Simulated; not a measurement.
# Mo2As4, HSE06: a self-consistent calculation at fixed positions

Program: an electronic-structure code (development build), plane waves with its own PAW datasets. The cell is strained, with displaced atoms. It was generated, and needn't be a real material.

## Input

Lengths are in Å, energies in eV and positions fractional. Keys for the starting density, mixing and convergence are left out.

```yaml
crystal:
  lattice:
    - [0.017121, 3.330557, 0.043218]
    - [4.502102, -1.641758, 0.067323]
    - [-0.870196, 1.573281, -6.646971]
  atoms:
    - { symbol: Mo, position: [0.75486, 0.3865, 0.729672], spin: 2.0 }
    - { symbol: Mo, position: [0.197378, 0.61084, 0.345077], spin: 2.0 }
    - { symbol: As, position: [0.155101, 0.28179, 0.959369], spin: 0.0 }
    - { symbol: As, position: [0.862068, 0.742502, 0.048308], spin: 0.0 }
    - { symbol: As, position: [0.642742, 0.850065, 0.607531], spin: 0.0 }
    - { symbol: As, position: [0.330384, 0.135724, 0.394765], spin: 0.0 }
kpoints:
  mp_grid: { grid: [4, 2, 2], shift: [0, 0, 0] }
magnetization:
  spin_polarized: true
scf:
  occupations: { method: fermi_dirac }
hamiltonian:
  pseudopotentials: { kind: paw }
  xc: hse06
basis:
  ecutwfc: 420
```

## Result

The hybrid ran on the mesh above. Its free energy and density were then corrected to a 6×4×3 mesh, by adding the change that a PBE run showed between the two meshes.

- Free energy: -29344.3300 eV per cell, -4890.7217 eV per atom (its zero depends on the PAW datasets)
- Valence electrons: 88
- k-points at the start of the run: 12
- Spin: collinear, with every site's spin moment under 0.01 μB

Electrons near each atom are the smooth valence density's integral over a sphere (radii in Å: Mo 1.40, As 1.40). The spheres may overlap, only waves up to 11 Å⁻¹ are summed, and the values aren't ionic charges.

| Atom | Electrons |
|---|---|
| Mo 1 | 13.07 |
| Mo 2 | 12.90 |
| As 3 | 14.52 |
| As 4 | 14.22 |
| As 5 | 14.45 |
| As 6 | 14.34 |

Long-wave Fourier components of the smooth valence density, as its integral over the cell times exp(-iG·r), in electrons:

| h k l | d, Å | Re | Im |
|---|---|---|---|
| 0 0 1 | 6.648 | -3.65 | 1.58 |
| 0 1 0 | 4.460 | -3.75 | 0.76 |
| 0 1 -1 | 3.991 | -15.7 | -1.16 |
| 0 1 1 | 3.471 | -2.76 | -4.71 |
| 0 0 2 | 3.324 | 11.6 | 4.89 |
| 1 0 0 | 3.097 | 3.73 | -1.20 |
| 1 -1 1 | 3.050 | 6.86 | -1.87 |
| 1 -1 0 | 3.012 | 8.59 | -1.14 |
| 1 0 1 | 2.992 | -0.71 | -0.07 |
| 0 1 -2 | 2.880 | -11.2 | 6.49 |
| 1 0 -1 | 2.652 | 34.8 | 5.81 |
| 1 -1 2 | 2.582 | 24.2 | -0.32 |
| 1 -1 -1 | 2.514 | 18.0 | -0.48 |
| 0 1 2 | 2.492 | 24.6 | -1.22 |

This state isn't known to be the ground state.
